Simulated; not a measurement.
# Nd2Mg4, PBE +U: a self-consistent calculation at fixed positions

Program: an electronic-structure code (development build), plane waves with its own PAW datasets. The cell matches entry 1537775 of the Crystallography Open Database, at 0.990 times its volume per atom.

## Input

Lengths are in Å, energies in eV and positions fractional. Keys for the starting density, mixing and convergence are left out.

```yaml
crystal:
  lattice:
    - [0.0, 4.32156991, 4.32156991]
    - [4.32156991, 0.0, 4.32156991]
    - [4.32156991, 4.32156991, 0.0]
  atoms:
    - { symbol: Nd, position: [0.0, 0.0, 0.0] }
    - { symbol: Nd, position: [0.25, 0.25, 0.25] }
    - { symbol: Mg, position: [0.625, 0.625, 0.625] }
    - { symbol: Mg, position: [0.125, 0.625, 0.625] }
    - { symbol: Mg, position: [0.625, 0.625, 0.125] }
    - { symbol: Mg, position: [0.625, 0.125, 0.625] }
kpoints:
  mp_grid: { grid: [4, 4, 4], shift: [0.0, 0.0, 0.0] }
magnetization:
  spin_polarized: true
scf:
  occupations: { method: tetrahedron }
hamiltonian:
  pseudopotentials: { kind: paw }
  xc: pbe
  hubbard:
    projectors: all-electron-ortho-atomic
    sites: [{ species: Nd, l: f, u_eff: 4.96 }]
basis:
  ecutwfc: 420
```

## Result

- Free energy: -22356.3709 eV per cell, -3726.0618 eV per atom (its zero depends on the PAW datasets)
- Valence electrons: 68
- k-points at the start of the run: 36 (the crystal's symmetry wasn't imposed)
- Spin: collinear
- Total spin moment of the cell: about 7.2 μB

Electrons near each atom are the smooth valence density's integral over a sphere (radii in Å: Nd 1.40, Mg 1.40). The spheres may overlap, only waves up to 11 Å⁻¹ are summed, and the values aren't ionic charges. The spin moments are the program's own, from other spheres that don't overlap.

| Atom | Electrons | Spin moment, μB |
|---|---|---|
| Nd 1 | 11.42 | 3.31 |
| Nd 2 | 11.42 | 3.31 |
| Mg 3 | 8.95 | 0.01 |
| Mg 4 | 8.95 | 0.01 |
| Mg 5 | 8.95 | 0.01 |
| Mg 6 | 8.95 | 0.01 |

Long-wave Fourier components of the smooth valence density, as its integral over the cell times exp(-iG·r), in electrons:

| h k l | d, Å | Re | Im |
|---|---|---|---|
| 0 0 1 | 4.990 | -1.93 | 1.93 |
| 0 1 0 | 4.990 | -1.93 | 1.93 |
| 1 0 0 | 4.990 | -1.93 | 1.93 |
| 1 1 1 | 4.990 | -1.93 | -1.93 |
| 0 1 -1 | 3.056 | 13.1 | 0.00 |
| 1 0 -1 | 3.056 | 13.1 | 0.00 |
| 1 1 2 | 3.056 | 13.1 | 0.00 |
| 1 2 1 | 3.056 | 13.1 | 0.00 |
| 1 -1 0 | 3.056 | 13.1 | 0.00 |
| 2 1 1 | 3.056 | 13.1 | 0.00 |
| 0 1 2 | 2.606 | 14.7 | 14.7 |
| 0 2 1 | 2.606 | 14.7 | 14.7 |
| 1 0 2 | 2.606 | 14.7 | 14.7 |
| 1 1 -1 | 2.606 | 14.7 | -14.7 |

This state isn't known to be the ground state. An open f shell has many self-consistent states, and a run often ends in a higher one.
